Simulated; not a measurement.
# Ca8N4H4Si, r2SCAN: a self-consistent calculation at fixed positions

Program: an electronic-structure code (development build), plane waves with its own PAW datasets. The cell is a crystal's, with a point defect. It was generated, and needn't be a real material.

## Input

Lengths are in Å, energies in eV and positions fractional. Keys for the starting density, mixing and convergence are left out.

```yaml
crystal:
  lattice:
    - [-0.042273, 5.166244, 5.264399]
    - [5.314855, -0.052612, 5.274738]
    - [5.262073, 5.123801, 0.00017]
  atoms:
    - { symbol: Ca, position: [0.242992, 0.237049, 0.226918] }
    - { symbol: Ca, position: [0.228334, 0.761779, 0.74392] }
    - { symbol: Ca, position: [0.228531, 0.247036, 0.774148] }
    - { symbol: Ca, position: [0.754852, 0.214056, 0.767425] }
    - { symbol: Ca, position: [0.769426, 0.253527, 0.24694] }
    - { symbol: Ca, position: [0.765894, 0.767296, 0.761416] }
    - { symbol: Ca, position: [0.232067, 0.770291, 0.240811] }
    - { symbol: Ca, position: [0.766566, 0.759785, 0.211999] }
    - { symbol: "N", position: [0.015648, 0.981044, 0.006943] }
    - { symbol: "N", position: [0.489774, 0.010253, 0.993968] }
    - { symbol: "N", position: [0.001023, 0.011989, 0.500844] }
    - { symbol: "N", position: [0.001998, 0.492528, 0.989832] }
    - { symbol: H, position: [0.504073, 0.505737, 0.490017] }
    - { symbol: H, position: [0.991662, 0.486127, 0.507127] }
    - { symbol: H, position: [0.501409, 0.497804, 0.010558] }
    - { symbol: H, position: [0.488868, 0.009899, 0.498003] }
    - { symbol: Si, position: [0.945097, 0.666368, 0.453904] }
kpoints:
  mp_grid: { grid: [3, 3, 3], shift: [0.5, 0.0, 0.5] }
magnetization:
  spin_polarized: false
scf:
  occupations: { method: methfessel_paxton, width: 0.0245 }
  lower_state_search: "off"
hamiltonian:
  pseudopotentials: { kind: paw }
  xc: r2scan
basis:
  ecutwfc: 500
```

## Result

- Free energy: -16819.1105 eV per cell, -989.3594 eV per atom (its zero depends on the PAW datasets)
- Energy extrapolated to zero smearing: -16819.1105 eV per cell
- Valence electrons: 108
- k-points at the start of the run: 14
- Spin: not polarised

Electrons near each atom are the smooth valence density's integral over a sphere (radii in Å: Ca 1.40, N 1.02, H 0.66, Si 1.40). The spheres may overlap, only waves up to 11 Å⁻¹ are summed, and the values aren't ionic charges.

| Atom | Electrons |
|---|---|
| Ca 1 | 8.51 |
| Ca 2 | 8.44 |
| Ca 3 | 8.48 |
| Ca 4 | 8.47 |
| Ca 5 | 8.43 |
| Ca 6 | 8.74 |
| Ca 7 | 8.83 |
| Ca 8 | 8.67 |
| N 9 | 4.66 |
| N 10 | 4.68 |
| N 11 | 4.69 |
| N 12 | 4.70 |
| H 13 | 0.61 |
| H 14 | 0.98 |
| H 15 | 0.61 |
| H 16 | 0.61 |
| Si 17 | 4.40 |

Long-wave Fourier components of the smooth valence density, as its integral over the cell times exp(-iG·r), in electrons:

| h k l | d, Å | Re | Im |
|---|---|---|---|
| 0 1 0 | 6.106 | 11.9 | 2.48 |
| 1 0 0 | 6.090 | 17.1 | 0.27 |
| 0 0 1 | 6.024 | 11.1 | -0.52 |
| 1 1 1 | 6.024 | -12.4 | -1.60 |
| 0 1 1 | 5.309 | 2.10 | -1.12 |
| 1 1 0 | 5.269 | -2.03 | 2.71 |
| 1 0 1 | 5.171 | -2.12 | -1.28 |
| 1 2 1 | 3.744 | -1.20 | 5.50 |
| 1 -1 0 | 3.738 | 0.25 | -3.27 |
| 1 0 -1 | 3.736 | -1.10 | -0.30 |
| 0 1 -1 | 3.694 | 1.09 | -3.07 |
| 2 1 1 | 3.687 | 0.55 | -2.60 |
| 1 1 2 | 3.671 | -3.07 | -0.85 |
| 0 2 1 | 3.210 | 4.04 | 3.39 |

This state isn't known to be the ground state.
